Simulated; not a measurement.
# Th2Si2O8, PBE: a self-consistent calculation at fixed positions

Program: an electronic-structure code (development build), plane waves with its own PAW datasets. The cell is a known structure type with other elements put in, then strained and with its atoms displaced. It was generated, and needn't be a real material.

## Input

Lengths are in Å, energies in eV and positions fractional. Keys for the starting density, mixing and convergence are left out.

```yaml
crystal:
  lattice:
    - [-3.586099, 3.587636, 3.209856]
    - [3.620658, -3.594276, 3.255359]
    - [3.620969, 3.629146, -3.217189]
  atoms:
    - { symbol: Th, position: [0.88101, 0.139372, 0.738562] }
    - { symbol: Th, position: [0.115432, 0.878599, 0.245411] }
    - { symbol: Si, position: [0.605719, 0.37935, 0.236216] }
    - { symbol: Si, position: [0.398754, 0.64462, 0.759201] }
    - { symbol: O, position: [0.240293, 0.191653, 0.062481] }
    - { symbol: O, position: [0.166906, 0.59851, 0.918348] }
    - { symbol: O, position: [0.63983, 0.176543, 0.42415] }
    - { symbol: O, position: [0.227257, 0.279752, 0.595859] }
    - { symbol: O, position: [0.745745, 0.813801, 0.946805] }
    - { symbol: O, position: [0.783948, 0.73144, 0.438149] }
    - { symbol: O, position: [0.377587, 0.806477, 0.565705] }
    - { symbol: O, position: [0.791298, 0.379836, 0.073987] }
kpoints:
  mp_grid: { grid: [4, 4, 4], shift: [0.5, 0.5, 0.0] }
magnetization:
  spin_polarized: false
scf:
  occupations: { method: fermi_dirac }
  lower_state_search: "off"
hamiltonian:
  pseudopotentials: { kind: paw }
  xc: pbe
basis:
  ecutwfc: 420
```

## Result

- Free energy: -32296.2925 eV per cell, -2691.3577 eV per atom (its zero depends on the PAW datasets)
- Energy extrapolated to zero smearing: -32296.2925 eV per cell
- Valence electrons: 80
- k-points at the start of the run: 32
- Spin: not polarised

Electrons near each atom are the smooth valence density's integral over a sphere (radii in Å: Th 1.40, Si 1.40, O 0.95). The spheres may overlap, only waves up to 11 Å⁻¹ are summed, and the values aren't ionic charges.

| Atom | Electrons |
|---|---|
| Th 1 | 8.75 |
| Th 2 | 8.59 |
| Si 3 | 5.23 |
| Si 4 | 5.21 |
| O 5 | 5.78 |
| O 6 | 5.75 |
| O 7 | 5.73 |
| O 8 | 5.76 |
| O 9 | 5.82 |
| O 10 | 5.77 |
| O 11 | 5.76 |
| O 12 | 5.79 |

Long-wave Fourier components of the smooth valence density, as its integral over the cell times exp(-iG·r), in electrons:

| h k l | d, Å | Re | Im |
|---|---|---|---|
| 0 0 1 | 5.136 | 0.39 | 0.68 |
| 1 -1 0 | 5.087 | 1.25 | 1.22 |
| 0 1 0 | 4.848 | 5.44 | -0.75 |
| 0 1 -1 | 4.820 | -7.98 | 0.50 |
| 1 0 0 | 4.810 | 6.27 | 1.12 |
| 1 0 -1 | 4.797 | 6.14 | -0.89 |
| 1 -1 -1 | 3.620 | 20.8 | -1.17 |
| 1 -1 1 | 3.608 | -18.4 | -1.59 |
| 1 1 -1 | 3.232 | -0.28 | 1.42 |
| 0 1 1 | 2.913 | -5.82 | -2.08 |
| 1 0 1 | 2.901 | 10.6 | 0.15 |
| 1 -2 0 | 2.897 | 5.84 | -0.11 |
| 0 1 -2 | 2.895 | 7.66 | 2.19 |
| 1 0 -2 | 2.893 | 5.84 | 1.92 |

This state isn't known to be the ground state.
